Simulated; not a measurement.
# Pb3Cd3Li6, a composed functional: a self-consistent calculation at fixed positions

Program: an electronic-structure code (development build), plane waves with its own PAW datasets. The cell is a slab in vacuum. It was generated, and needn't be a real material.

## Input

Lengths are in Å, energies in eV and positions fractional. Keys for the starting density, mixing and convergence are left out.

```yaml
crystal:
  lattice:
    - [4.78506, 0.0, 0.0]
    - [-0.059589, 6.731718, 0.0]
    - [0.0, 0.0, 18.98693]
  atoms:
    - { symbol: Pb, position: [0.219559, 0.755176, 0.048052] }
    - { symbol: Pb, position: [0.714623, 0.221236, 0.180432] }
    - { symbol: Pb, position: [0.275327, 0.746078, 0.319369] }
    - { symbol: Cd, position: [0.301529, 0.287339, 0.06472] }
    - { symbol: Cd, position: [0.777818, 0.800893, 0.197335] }
    - { symbol: Cd, position: [0.176477, 0.234319, 0.299641] }
    - { symbol: Li, position: [0.762263, 0.520797, 0.070736] }
    - { symbol: Li, position: [0.262176, 0.957952, 0.186525] }
    - { symbol: Li, position: [0.797895, 0.504675, 0.311619] }
    - { symbol: Li, position: [0.767138, 0.054477, 0.070574] }
    - { symbol: Li, position: [0.296032, 0.531507, 0.175776] }
    - { symbol: Li, position: [0.804171, 0.012445, 0.311671] }
kpoints:
  mp_grid: { grid: [4, 3, 1], shift: [0.0, 0.5, 0.0] }
magnetization:
  spin_polarized: false
scf:
  occupations: { method: fermi_dirac }
  lower_state_search: "off"
hamiltonian:
  pseudopotentials: { kind: paw }
  xc: { exchange: r2scan, correlation: pbe }
basis:
  ecutwfc: 500
```

## Result

- Free energy: -61790.6511 eV per cell, -5149.2209 eV per atom (its zero depends on the PAW datasets)
- Energy extrapolated to zero smearing: -61790.5725 eV per cell
- Valence electrons: 120
- k-points at the start of the run: 7
- Spin: not polarised

Electrons near each atom are the smooth valence density's integral over a sphere (radii in Å: Pb 1.40, Cd 1.40, Li 1.40). The spheres may overlap, only waves up to 11 Å⁻¹ are summed, and the values aren't ionic charges.

| Atom | Electrons |
|---|---|
| Pb 1 | 12.00 |
| Pb 2 | 12.19 |
| Pb 3 | 12.03 |
| Cd 4 | 18.71 |
| Cd 5 | 18.77 |
| Cd 6 | 18.72 |
| Li 7 | 2.67 |
| Li 8 | 2.85 |
| Li 9 | 2.60 |
| Li 10 | 2.80 |
| Li 11 | 2.69 |
| Li 12 | 2.82 |

Long-wave Fourier components of the smooth valence density, as its integral over the cell times exp(-iG·r), in electrons:

| h k l | d, Å | Re | Im |
|---|---|---|---|
| 0 0 1 | 18.987 | 37.2 | -87.6 |
| 0 0 2 | 9.493 | -27.6 | -26.6 |
| 0 1 0 | 6.732 | 5.42 | -5.55 |
| 0 1 1 | 6.345 | -4.74 | -10.8 |
| 0 1 -1 | 6.345 | 1.87 | 3.62 |
| 0 0 3 | 6.329 | 13.8 | -1.09 |
| 0 1 2 | 5.491 | -12.0 | -3.46 |
| 0 1 -2 | 5.491 | -7.36 | -1.31 |
| 1 0 0 | 4.785 | 4.15 | -20.7 |
| 0 0 4 | 4.747 | 6.98 | -30.9 |
| 1 0 1 | 4.640 | -11.4 | -10.6 |
| 1 0 -1 | 4.640 | 1.13 | 0.45 |
| 0 1 3 | 4.611 | -12.7 | 1.47 |
| 0 1 -3 | 4.611 | 0.41 | -14.8 |

This state isn't known to be the ground state.
